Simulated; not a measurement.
# Cu2Ga4, a composed functional: a self-consistent calculation at fixed positions

Program: an electronic-structure code (development build), plane waves with its own PAW datasets. The cell is a known structure type with other elements put in, at an estimated volume. It was generated, and needn't be a real material.

## Input

Lengths are in Å, energies in eV and positions fractional. Keys for the starting density, mixing and convergence are left out.

```yaml
crystal:
  lattice:
    - [-1.939844, 3.177187, 3.725886]
    - [3.879688, 0.0, 0.0]
    - [1.939844, 3.177187, -3.725886]
  atoms:
    - { symbol: Cu, position: [0.8116, 0.5616, 0.6884] }
    - { symbol: Cu, position: [0.1884, 0.4384, 0.3116] }
    - { symbol: Ga, position: [0.2117, 0.1608, 0.8901] }
    - { symbol: Ga, position: [0.6099, 0.1608, 0.2883] }
    - { symbol: Ga, position: [0.7883, 0.8392, 0.1099] }
    - { symbol: Ga, position: [0.3901, 0.8392, 0.7117] }
kpoints:
  mp_grid: { grid: [2, 3, 2], shift: [0, 0, 0] }
magnetization:
  spin_polarized: false
scf:
  occupations: { method: fermi_dirac }
hamiltonian:
  pseudopotentials: { kind: paw }
  xc: { exchange: pbesol, correlation: pbesol, exx: { coeff: 0.088 } }
basis:
  ecutwfc: 420
```

## Result

The hybrid ran on the mesh above. Its free energy and density were then corrected to a 4×5×4 mesh, by adding the change that a PBEsol run showed between the two meshes.

- Free energy: -28171.8623 eV per cell, -4695.3104 eV per atom (its zero depends on the PAW datasets)
- Valence electrons: 90
- k-points at the start of the run: 6
- Spin: not polarised

Electrons near each atom are the smooth valence density's integral over a sphere (radii in Å: Cu 1.40, Ga 1.40). The spheres may overlap, only waves up to 11 Å⁻¹ are summed, and the values aren't ionic charges.

| Atom | Electrons |
|---|---|
| Cu 1 | 18.22 |
| Cu 2 | 18.22 |
| Ga 3 | 12.29 |
| Ga 4 | 12.29 |
| Ga 5 | 12.29 |
| Ga 6 | 12.29 |

Long-wave Fourier components of the smooth valence density, as its integral over the cell times exp(-iG·r), in electrons:

| h k l | d, Å | Re | Im |
|---|---|---|---|
| 0 0 1 | 4.835 | -1.04 | 0.00 |
| 1 0 0 | 4.835 | 1.04 | 0.00 |
| 1 0 -1 | 3.726 | 5.08 | 0.00 |
| 0 1 0 | 3.441 | -7.85 | 0.00 |
| 1 -1 -1 | 3.441 | -7.84 | 0.00 |
| 1 0 1 | 3.177 | 0.18 | 0.00 |
| 0 1 -1 | 2.475 | 27.6 | 0.00 |
| 1 1 0 | 2.475 | -27.6 | 0.00 |
| 1 -1 -2 | 2.475 | 27.6 | 0.00 |
| 2 -1 -1 | 2.475 | -27.6 | 0.00 |
| 0 0 2 | 2.418 | -29.7 | 0.00 |
| 2 0 0 | 2.418 | -29.7 | 0.00 |
| 0 1 2 | 2.334 | 36.8 | 0.00 |
| 1 1 1 | 2.334 | 36.7 | 0.00 |

This state isn't known to be the ground state.
